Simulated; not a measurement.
# Cu2Sc2Se2O2, a composed functional: a self-consistent calculation at fixed positions

Program: an electronic-structure code (development build), plane waves with its own PAW datasets. The cell is a known structure type with other elements put in, then strained and with its atoms displaced. It was generated, and needn't be a real material.

## Input

Lengths are in Å, energies in eV and positions fractional. Keys for the starting density, mixing and convergence are left out.

```yaml
crystal:
  lattice:
    - [3.873977, -0.000518, 0.00216]
    - [-0.000518, 3.828485, -0.002667]
    - [0.004672, -0.005768, 8.334582]
  atoms:
    - { symbol: Cu, position: [0.297976, 0.720224, 0.491649] }
    - { symbol: Cu, position: [0.771826, 0.279409, 0.537116] }
    - { symbol: Sc, position: [0.148114, 0.30928, 0.125377] }
    - { symbol: Sc, position: [0.772126, 0.731694, 0.861291] }
    - { symbol: Se, position: [0.266838, 0.242168, 0.662656] }
    - { symbol: Se, position: [0.796689, 0.712482, 0.314328] }
    - { symbol: O, position: [0.244616, 0.75706, 0.004002] }
    - { symbol: O, position: [0.805392, 0.238625, 0.970345] }
kpoints:
  mp_grid: { grid: [5, 5, 2], shift: [0.0, 0.0, 0.5] }
magnetization:
  spin_polarized: false
scf:
  occupations: { method: fermi_dirac }
  lower_state_search: "off"
hamiltonian:
  pseudopotentials: { kind: paw }
  xc: { exchange: slater, correlation: lyp }
basis:
  ecutwfc: 420
```

## Result

- Free energy: -28978.7810 eV per cell, -3622.3476 eV per atom (its zero depends on the PAW datasets)
- Energy extrapolated to zero smearing: -28978.7798 eV per cell
- Valence electrons: 104
- k-points at the start of the run: 25
- Spin: not polarised

Electrons near each atom are the smooth valence density's integral over a sphere (radii in Å: Cu 1.40, Sc 1.40, Se 1.40, O 0.95). The spheres may overlap, only waves up to 11 Å⁻¹ are summed, and the values aren't ionic charges.

| Atom | Electrons |
|---|---|
| Cu 1 | 18.82 |
| Cu 2 | 18.99 |
| Sc 3 | 10.02 |
| Sc 4 | 9.59 |
| Se 5 | 15.43 |
| Se 6 | 15.17 |
| O 7 | 5.60 |
| O 8 | 5.69 |

Long-wave Fourier components of the smooth valence density, as its integral over the cell times exp(-iG·r), in electrons:

| h k l | d, Å | Re | Im |
|---|---|---|---|
| 0 0 1 | 8.335 | -24.8 | 3.72 |
| 0 0 2 | 4.167 | 24.9 | -6.28 |
| 1 0 0 | 3.874 | 7.24 | 1.19 |
| 0 1 0 | 3.829 | -11.3 | 0.13 |
| 1 0 1 | 3.514 | 13.4 | -3.87 |
| 1 0 -1 | 3.511 | 1.22 | 7.16 |
| 0 1 -1 | 3.481 | -11.6 | -2.65 |
| 0 1 1 | 3.477 | 20.9 | 5.02 |
| 1 0 2 | 2.839 | -23.7 | -5.05 |
| 1 0 -2 | 2.836 | 18.3 | -4.27 |
| 0 1 -2 | 2.821 | 31.0 | -1.82 |
| 0 1 2 | 2.817 | -36.7 | -1.23 |
| 0 0 3 | 2.778 | -5.95 | 12.1 |
| 1 -1 0 | 2.724 | -6.78 | 4.02 |

This state isn't known to be the ground state.
